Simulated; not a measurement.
# TbO2, r2SCAN: a self-consistent calculation at fixed positions

Program: an electronic-structure code (development build), plane waves with its own PAW datasets. The cell is a known structure type with other elements put in, at an estimated volume. It was generated, and needn't be a real material.

## Input

Lengths are in Å, energies in eV and positions fractional. Keys for the starting density, mixing and convergence are left out.

```yaml
crystal:
  lattice:
    - [0.0, 2.61176172, 2.61176172]
    - [2.61176172, 0.0, 2.61176172]
    - [2.61176172, 2.61176172, 0.0]
  atoms:
    - { symbol: Tb, position: [0.0, 0.0, 0.0], spin: 7.0 }
    - { symbol: O, position: [0.25, 0.25, 0.25] }
    - { symbol: O, position: [0.75, 0.75, 0.75] }
kpoints:
  mp_grid: { grid: [6, 6, 6], shift: [0.0, 0.0, 0.0] }
magnetization:
  spin_polarized: true
scf:
  occupations: { method: fermi_dirac }
hamiltonian:
  pseudopotentials: { kind: paw }
  xc: r2scan
basis:
  ecutwfc: 500
```

## Result

- Free energy: -11099.0141 eV per cell, -3699.6714 eV per atom (its zero depends on the PAW datasets)
- Energy extrapolated to zero smearing: -11099.0118 eV per cell
- Valence electrons: 31
- k-points at the start of the run: 16
- Spin: collinear
- Total spin moment of the cell: about 7.0 μB

Electrons near each atom are the smooth valence density's integral over a sphere (radii in Å: Tb 1.40, O 0.95). The spheres may overlap, only waves up to 11 Å⁻¹ are summed, and the values aren't ionic charges. The spin moments are the program's own, from other spheres that don't overlap.

| Atom | Electrons | Spin moment, μB |
|---|---|---|
| Tb 1 | 16.86 | 6.41 |
| O 2 | 5.77 | 0.26 |
| O 3 | 5.77 | 0.26 |

Long-wave Fourier components of the smooth valence density, as its integral over the cell times exp(-iG·r), in electrons:

| h k l | d, Å | Re | Im |
|---|---|---|---|
| 0 1 0 | 3.016 | 11.4 | 0.00 |
| 1 0 0 | 3.016 | 11.4 | 0.00 |
| 1 1 1 | 3.016 | 11.4 | 0.00 |
| 0 0 1 | 3.016 | 11.4 | 0.00 |
| 0 1 1 | 2.612 | 1.84 | 0.00 |
| 1 0 1 | 2.612 | 1.84 | 0.00 |
| 1 1 0 | 2.612 | 1.84 | 0.00 |
| 1 -1 0 | 1.847 | 12.0 | 0.00 |
| 1 2 1 | 1.847 | 12.0 | 0.00 |
| 2 1 1 | 1.847 | 12.0 | 0.00 |
| 0 1 -1 | 1.847 | 12.0 | 0.00 |
| 1 0 -1 | 1.847 | 12.0 | 0.00 |
| 1 1 2 | 1.847 | 12.0 | 0.00 |
| 0 2 1 | 1.575 | 4.96 | 0.00 |

This state isn't known to be the ground state. An open f shell has many self-consistent states, and a run often ends in a higher one.
